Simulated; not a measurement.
# Ni2S2As2O10, PBE: a self-consistent calculation at fixed positions

Program: an electronic-structure code (development build), plane waves with its own PAW datasets. The cell is a known structure type with other elements put in, then strained and with its atoms displaced. It was generated, and needn't be a real material.

## Input

Lengths are in Å, energies in eV and positions fractional. Keys for the starting density, mixing and convergence are left out.

```yaml
crystal:
  lattice:
    - [6.327128, 0.035621, -0.171469]
    - [-2.289588, 5.961632, 0.08187]
    - [-0.599166, -1.761659, 4.649609]
  atoms:
    - { symbol: Ni, position: [0.354287, 0.734402, 0.860925] }
    - { symbol: Ni, position: [0.659321, 0.267476, 0.191053] }
    - { symbol: S, position: [0.211371, 0.968726, 0.434043] }
    - { symbol: S, position: [0.753321, 0.007882, 0.580433] }
    - { symbol: As, position: [0.154116, 0.377467, 0.132215] }
    - { symbol: As, position: [0.816009, 0.60805, 0.856828] }
    - { symbol: O, position: [0.494286, 0.043811, 0.779308] }
    - { symbol: O, position: [0.507437, 0.9551, 0.209839] }
    - { symbol: O, position: [0.204925, 0.62498, 0.368381] }
    - { symbol: O, position: [0.752697, 0.367383, 0.584198] }
    - { symbol: O, position: [0.247229, 0.427359, 0.875643] }
    - { symbol: O, position: [0.769294, 0.582061, 0.168003] }
    - { symbol: O, position: [0.897007, 0.21672, 0.077425] }
    - { symbol: O, position: [0.119564, 0.816345, 0.953598] }
    - { symbol: O, position: [0.333949, 0.279757, 0.258224] }
    - { symbol: O, position: [0.675616, 0.755587, 0.768196] }
kpoints:
  mp_grid: { grid: [3, 3, 4], shift: [0.5, 0.0, 0.0] }
magnetization:
  spin_polarized: false
scf:
  occupations: { method: fermi_dirac }
  lower_state_search: "off"
hamiltonian:
  pseudopotentials: { kind: paw }
  xc: pbe
basis:
  ecutwfc: 420
```

## Result

- Free energy: -28847.8091 eV per cell, -1802.9881 eV per atom (its zero depends on the PAW datasets)
- Energy extrapolated to zero smearing: -28847.6443 eV per cell
- Valence electrons: 138
- k-points at the start of the run: 19
- Spin: not polarised

Electrons near each atom are the smooth valence density's integral over a sphere (radii in Å: Ni 1.38, S 1.32, As 1.40, O 0.95). The spheres may overlap, only waves up to 11 Å⁻¹ are summed, and the values aren't ionic charges.

| Atom | Electrons |
|---|---|
| Ni 1 | 18.54 |
| Ni 2 | 18.68 |
| S 3 | 4.83 |
| S 4 | 4.97 |
| As 5 | 18.97 |
| As 6 | 17.13 |
| O 7 | 5.50 |
| O 8 | 5.58 |
| O 9 | 5.89 |
| O 10 | 5.88 |
| O 11 | 5.97 |
| O 12 | 5.78 |
| O 13 | 6.07 |
| O 14 | 5.70 |
| O 15 | 5.81 |
| O 16 | 5.86 |

Long-wave Fourier components of the smooth valence density, as its integral over the cell times exp(-iG·r), in electrons:

| h k l | d, Å | Re | Im |
|---|---|---|---|
| 1 0 0 | 5.700 | -10.5 | 1.97 |
| 0 1 0 | 5.593 | -18.0 | -0.37 |
| 1 -1 0 | 5.213 | -27.6 | 0.81 |
| 0 0 1 | 4.638 | 34.8 | -4.85 |
| 0 1 -1 | 4.413 | 25.6 | 1.53 |
| 1 0 -1 | 4.196 | 3.45 | -1.94 |
| 1 -1 1 | 3.612 | -8.61 | 10.4 |
| 1 1 -1 | 3.378 | -18.0 | -1.78 |
| 1 1 0 | 3.358 | -1.76 | -2.43 |
| 1 -1 -1 | 3.334 | -0.59 | 1.58 |
| 1 0 1 | 3.199 | 1.07 | -7.12 |
| 2 -1 0 | 3.113 | 46.0 | -0.28 |
| 0 1 1 | 3.078 | -46.0 | 6.24 |
| 1 -2 0 | 3.061 | -8.14 | -0.69 |

This state isn't known to be the ground state.
